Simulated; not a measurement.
# InKRb2F5, r2SCAN with spin-orbit coupling: a self-consistent calculation at fixed positions

Program: an electronic-structure code (development build), plane waves with its own PAW datasets. The cell is a crystal's, with a point defect. It was generated, and needn't be a real material.

## Input

Lengths are in Å, energies in eV and positions fractional. Keys for the starting density, mixing and convergence are left out.

```yaml
crystal:
  lattice:
    - [0.10145, 4.63665, 4.479437]
    - [4.743283, -0.049718, 4.630605]
    - [4.660505, 4.70504, 0.03306]
  atoms:
    - { symbol: In, position: [0.970059, 0.988794, 0.013844] }
    - { symbol: K, position: [0.505744, 0.515338, 0.480517] }
    - { symbol: Rb, position: [0.223779, 0.24939, 0.275703] }
    - { symbol: Rb, position: [0.778433, 0.753881, 0.703732] }
    - { symbol: F, position: [0.252479, 0.222043, 0.786198] }
    - { symbol: F, position: [0.782879, 0.7621, 0.22076] }
    - { symbol: F, position: [0.744013, 0.236197, 0.21422] }
    - { symbol: F, position: [0.229999, 0.768617, 0.785591] }
    - { symbol: F, position: [0.767754, 0.221955, 0.787079] }
kpoints:
  mp_grid: { grid: [4, 4, 4], shift: [0.5, 0.5, 0.5] }
magnetization:
  noncollinear: true
  spin_orbit: true
scf:
  occupations: { method: gaussian, width: 0.0114 }
hamiltonian:
  pseudopotentials: { kind: paw_fr }
  xc: r2scan
basis:
  ecutwfc: 500
```

## Result

- Free energy: -17749.2201 eV per cell, -1972.1356 eV per atom (its zero depends on the PAW datasets)
- Energy extrapolated to zero smearing: -17749.2200 eV per cell
- Valence electrons: 75
- k-points at the start of the run: 32
- Spin: spinor wavefunctions, with every site's spin moment under 0.01 μB

Electrons near each atom are the smooth valence density's integral over a sphere (radii in Å: In 1.40, K 1.40, Rb 1.40, F 0.96). The spheres may overlap, only waves up to 11 Å⁻¹ are summed, and the values aren't ionic charges.

| Atom | Electrons |
|---|---|
| In 1 | 11.80 |
| K 2 | 7.90 |
| Rb 3 | 7.43 |
| Rb 4 | 7.43 |
| F 5 | 6.68 |
| F 6 | 6.80 |
| F 7 | 6.72 |
| F 8 | 6.72 |
| F 9 | 6.74 |

Long-wave Fourier components of the smooth valence density, as its integral over the cell times exp(-iG·r), in electrons:

| h k l | d, Å | Re | Im |
|---|---|---|---|
| 0 1 0 | 5.453 | 7.69 | -5.12 |
| 1 1 1 | 5.375 | 8.68 | 8.49 |
| 0 0 1 | 5.322 | 7.52 | 4.47 |
| 1 0 0 | 5.217 | 7.87 | 8.49 |
| 1 0 1 | 4.694 | 23.7 | 2.23 |
| 0 1 1 | 4.648 | 11.7 | -0.49 |
| 1 1 0 | 4.535 | 10.8 | 3.84 |
| 1 2 1 | 3.313 | 6.20 | 1.54 |
| 1 1 2 | 3.311 | 18.3 | 2.57 |
| 0 1 -1 | 3.304 | 17.5 | -3.83 |
| 1 -1 0 | 3.295 | 17.1 | -0.14 |
| 2 1 1 | 3.220 | 16.1 | 8.27 |
| 1 0 -1 | 3.183 | 4.87 | 1.47 |
| 1 -1 1 | 2.847 | 0.77 | -6.02 |

A later search on this cell and these settings reached a lower state, so the state above isn't the ground state.
